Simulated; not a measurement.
# O4Fe2H2, a composed functional: a self-consistent calculation at fixed positions

Program: an electronic-structure code (development build), plane waves with its own PAW datasets. The cell is strained, with displaced atoms. It was generated, and needn't be a real material.

## Input

Lengths are in Å, energies in eV and positions fractional. Keys for the starting density, mixing and convergence are left out.

```yaml
crystal:
  lattice:
    - [3.131116, -0.032764, 0.03871]
    - [1.632044, -6.349547, -0.017358]
    - [-0.048638, -0.022732, -3.971826]
  atoms:
    - { symbol: O, position: [0.078656, 0.85034, 0.71631] }
    - { symbol: O, position: [0.92389, 0.15489, 0.175082] }
    - { symbol: O, position: [0.285483, 0.417886, 0.749782] }
    - { symbol: O, position: [0.679905, 0.576741, 0.223425] }
    - { symbol: Fe, position: [0.646662, 0.646531, 0.74322] }
    - { symbol: Fe, position: [0.269287, 0.365022, 0.249783] }
    - { symbol: H, position: [0.520244, 0.941807, 0.547873] }
    - { symbol: H, position: [0.469881, 0.043038, 0.046218] }
kpoints:
  mp_grid: { grid: [6, 3, 5], shift: [0.5, 0.0, 0.5] }
magnetization:
  spin_polarized: false
scf:
  occupations: { method: gaussian, width: 0.0124 }
  lower_state_search: "off"
hamiltonian:
  pseudopotentials: { kind: paw }
  xc: { exchange: r2scan, correlation: pbesol }
basis:
  ecutwfc: 500
```

## Result

- Free energy: -11280.8767 eV per cell, -1410.1096 eV per atom (its zero depends on the PAW datasets)
- Energy extrapolated to zero smearing: -11280.8756 eV per cell
- Valence electrons: 58
- k-points at the start of the run: 45
- Spin: not polarised

Electrons near each atom are the smooth valence density's integral over a sphere (radii in Å: O 0.95, Fe 1.40, H 0.66). The spheres may overlap, only waves up to 11 Å⁻¹ are summed, and the values aren't ionic charges.

| Atom | Electrons |
|---|---|
| O 1 | 5.49 |
| O 2 | 5.47 |
| O 3 | 5.63 |
| O 4 | 5.65 |
| Fe 5 | 15.87 |
| Fe 6 | 15.84 |
| H 7 | 0.38 |
| H 8 | 0.35 |

Long-wave Fourier components of the smooth valence density, as its integral over the cell times exp(-iG·r), in electrons:

| h k l | d, Å | Re | Im |
|---|---|---|---|
| 0 1 0 | 6.332 | -20.2 | 0.47 |
| 0 0 1 | 3.971 | 1.54 | 0.53 |
| 0 1 1 | 3.382 | -21.0 | -1.92 |
| 0 1 -1 | 3.346 | 21.3 | -4.00 |
| 0 2 0 | 3.166 | -1.89 | 0.69 |
| 1 1 0 | 3.054 | -4.94 | -2.95 |
| 1 0 0 | 3.024 | -4.03 | -2.65 |
| 1 2 0 | 2.540 | 24.9 | 4.32 |
| 0 2 1 | 2.490 | 6.52 | -4.44 |
| 1 -1 0 | 2.489 | 24.4 | 6.25 |
| 0 2 -1 | 2.461 | -6.30 | -1.33 |
| 1 1 -1 | 2.446 | -5.62 | -4.66 |
| 1 0 -1 | 2.437 | 8.28 | 5.08 |
| 1 1 1 | 2.396 | 7.33 | 2.15 |

This state isn't known to be the ground state.
